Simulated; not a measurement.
# SnCoS4Cu2, r2SCAN +U: a self-consistent calculation at fixed positions

Program: an electronic-structure code (development build), plane waves with its own PAW datasets. The cell is strained, with displaced atoms. It was generated, and needn't be a real material.

## Input

Lengths are in Å, energies in eV and positions fractional. Keys for the starting density, mixing and convergence are left out.

```yaml
crystal:
  lattice:
    - [0.012, 5.247029, -0.003555]
    - [5.253356, 0.012, 0.003824]
    - [2.628855, 2.633069, -5.270402]
  atoms:
    - { symbol: Sn, position: [0.472917, 0.469596, 0.013936] }
    - { symbol: Co, position: [0.995627, 0.006888, 0.976474] }
    - { symbol: S, position: [0.343562, 0.344373, 0.73623] }
    - { symbol: S, position: [0.597449, 0.082519, 0.281709] }
    - { symbol: S, position: [0.840866, 0.890741, 0.754419] }
    - { symbol: S, position: [0.107223, 0.615902, 0.267757] }
    - { symbol: Cu, position: [0.751618, 0.240036, 0.489238] }
    - { symbol: Cu, position: [0.279923, 0.741775, 0.458247] }
kpoints:
  mp_grid: { grid: [4, 4, 4], shift: [0.5, 0.0, 0.5] }
magnetization:
  spin_polarized: true
scf:
  occupations: { method: fermi_dirac }
hamiltonian:
  pseudopotentials: { kind: paw }
  xc: r2scan
  hubbard:
    projectors: all-electron-ortho-atomic
    sites:
      - { species: Co, l: d, u: 3.08, j: 0.68 }
      - { species: Cu, l: d, u: 3.47, j: 0.91 }
basis:
  ecutwfc: 500
```

## Result

- Free energy: -28057.4851 eV per cell, -3507.1856 eV per atom (its zero depends on the PAW datasets)
- Energy extrapolated to zero smearing: -28057.4843 eV per cell
- Valence electrons: 93
- k-points at the start of the run: 32
- Spin: collinear
- Total spin moment of the cell: about 3.0 μB

Electrons near each atom are the smooth valence density's integral over a sphere (radii in Å: Sn 1.40, Co 1.39, S 1.32, Cu 1.40). The spheres may overlap, only waves up to 11 Å⁻¹ are summed, and the values aren't ionic charges. The spin moments are the program's own, from other spheres that don't overlap.

| Atom | Electrons | Spin moment, μB |
|---|---|---|
| Sn 1 | 12.47 | 0.01 |
| Co 2 | 16.73 | 2.33 |
| S 3 | 5.65 | 0.04 |
| S 4 | 5.77 | 0.04 |
| S 5 | 5.61 | 0.04 |
| S 6 | 5.71 | 0.04 |
| Cu 7 | 19.13 | 0.04 |
| Cu 8 | 19.25 | 0.04 |

Long-wave Fourier components of the smooth valence density, as the integral over the cell of the density times exp(-iG·r), in electrons:

| h k l | d, Å | Re | Im |
|---|---|---|---|
| 0 0 1 | 5.271 | -9.41 | -4.27 |
| 0 1 0 | 4.705 | 5.83 | -2.76 |
| 1 0 1 | 4.700 | 3.79 | 1.95 |
| 0 1 1 | 4.699 | 8.48 | 2.10 |
| 1 0 0 | 4.695 | 0.94 | -1.28 |
| 1 1 1 | 3.721 | -8.63 | -0.45 |
| 1 -1 0 | 3.704 | -8.37 | 6.93 |
| 1 1 0 | 3.040 | 46.5 | 11.8 |
| 1 1 2 | 3.040 | 49.7 | 2.82 |
| 1 -1 1 | 3.033 | 49.6 | 12.7 |
| 1 -1 -1 | 3.028 | 49.3 | -20.1 |
| 0 1 -1 | 2.923 | 0.62 | -4.20 |
| 1 0 2 | 2.921 | 6.11 | 4.80 |
| 0 1 2 | 2.919 | -2.01 | 1.67 |

This state isn't known to be the ground state.
